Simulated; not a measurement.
# Ca12Ge4O4, PBE: a self-consistent calculation at fixed positions

Program: an electronic-structure code (development build), plane waves with its own PAW datasets. The cell is a crystal's, with a point defect. It was generated, and needn't be a real material.

## Input

Lengths are in Å, energies in eV and positions fractional. Keys for the starting density, mixing and convergence are left out.

```yaml
crystal:
  lattice:
    - [4.547585, 4.683687, -4.957554]
    - [-4.587546, 4.47734, 4.711246]
    - [4.779955, -0.143134, 5.04679]
  atoms:
    - { symbol: Ca, position: [0.631451, 0.375813, 0.234843] }
    - { symbol: Ca, position: [0.138762, 0.879025, 0.257814] }
    - { symbol: Ca, position: [0.872886, 0.108393, 0.760307] }
    - { symbol: Ca, position: [0.385999, 0.632804, 0.75809] }
    - { symbol: Ca, position: [0.241681, 0.248787, 0.991206] }
    - { symbol: Ca, position: [0.774613, 0.766855, 0.010143] }
    - { symbol: Ca, position: [0.519124, 0.003109, 0.51074] }
    - { symbol: Ca, position: [0.983159, 0.471325, 0.457669] }
    - { symbol: Ge, position: [0.617878, 0.364338, 0.769481] }
    - { symbol: Ca, position: [0.115742, 0.886792, 0.751725] }
    - { symbol: Ca, position: [0.87009, 0.12548, 0.238086] }
    - { symbol: Ca, position: [0.364106, 0.614501, 0.245901] }
    - { symbol: Ge, position: [0.252925, 0.265161, 0.477409] }
    - { symbol: Ge, position: [0.754118, 0.750403, 0.459999] }
    - { symbol: Ge, position: [0.494324, 0.989294, 0.000315] }
    - { symbol: Ca, position: [0.983882, 0.482463, 0.003985] }
    - { symbol: O, position: [0.020207, 0.997512, 0.980247] }
    - { symbol: O, position: [0.493954, 0.508205, 0.989269] }
    - { symbol: O, position: [0.748049, 0.248673, 0.49879] }
    - { symbol: O, position: [0.232759, 0.724538, 0.508843] }
kpoints:
  mp_grid: { grid: [3, 3, 3], shift: [0.0, 0.0, 0.0] }
magnetization:
  spin_polarized: false
scf:
  occupations: { method: fermi_dirac, width: 0.0836 }
  lower_state_search: "off"
hamiltonian:
  pseudopotentials: { kind: paw }
  xc: pbe
total_charge: -1
basis:
  ecutwfc: 420
```

## Result

- Free energy: -41254.1939 eV per cell, -2062.7097 eV per atom (its zero depends on the PAW datasets)
- Energy extrapolated to zero smearing: -41254.0683 eV per cell
- Valence electrons: 201
- k-points at the start of the run: 14
- Spin: not polarised

Electrons near each atom are the smooth valence density's integral over a sphere (radii in Å: Ca 1.40, Ge 1.40, O 0.95). The spheres may overlap, only waves up to 11 Å⁻¹ are summed, and the values aren't ionic charges.

| Atom | Electrons |
|---|---|
| Ca 1 | 8.62 |
| Ca 2 | 8.60 |
| Ca 3 | 8.64 |
| Ca 4 | 8.67 |
| Ca 5 | 8.70 |
| Ca 6 | 8.68 |
| Ca 7 | 8.60 |
| Ca 8 | 8.79 |
| Ge 9 | 12.61 |
| Ca 10 | 8.62 |
| Ca 11 | 8.64 |
| Ca 12 | 8.59 |
| Ge 13 | 12.80 |
| Ge 14 | 12.82 |
| Ge 15 | 12.83 |
| Ca 16 | 8.65 |
| O 17 | 5.76 |
| O 18 | 5.66 |
| O 19 | 5.68 |
| O 20 | 5.64 |

Long-wave Fourier components of the smooth valence density, as its integral over the cell times exp(-iG·r), in electrons:

| h k l | d, Å | Re | Im |
|---|---|---|---|
| 1 0 0 | 7.642 | -5.34 | 4.37 |
| 0 1 0 | 7.433 | 1.99 | -5.15 |
| 0 0 1 | 6.936 | 0.38 | -1.65 |
| 1 -1 0 | 6.638 | 4.87 | -1.50 |
| 1 0 -1 | 5.313 | -3.84 | 6.03 |
| 0 1 -1 | 5.079 | 1.48 | -2.32 |
| 0 1 1 | 5.063 | 9.53 | 2.13 |
| 1 0 1 | 4.975 | -5.63 | -5.95 |
| 1 -1 -1 | 4.932 | 4.23 | -2.69 |
| 1 -1 1 | 4.670 | 12.5 | -1.96 |
| 1 1 0 | 4.576 | 12.8 | 1.36 |
| 2 -1 0 | 4.031 | 10.6 | -1.80 |
| 1 -2 0 | 3.939 | -0.09 | -0.85 |
| 1 1 -1 | 3.894 | 8.25 | -15.0 |

This state isn't known to be the ground state.
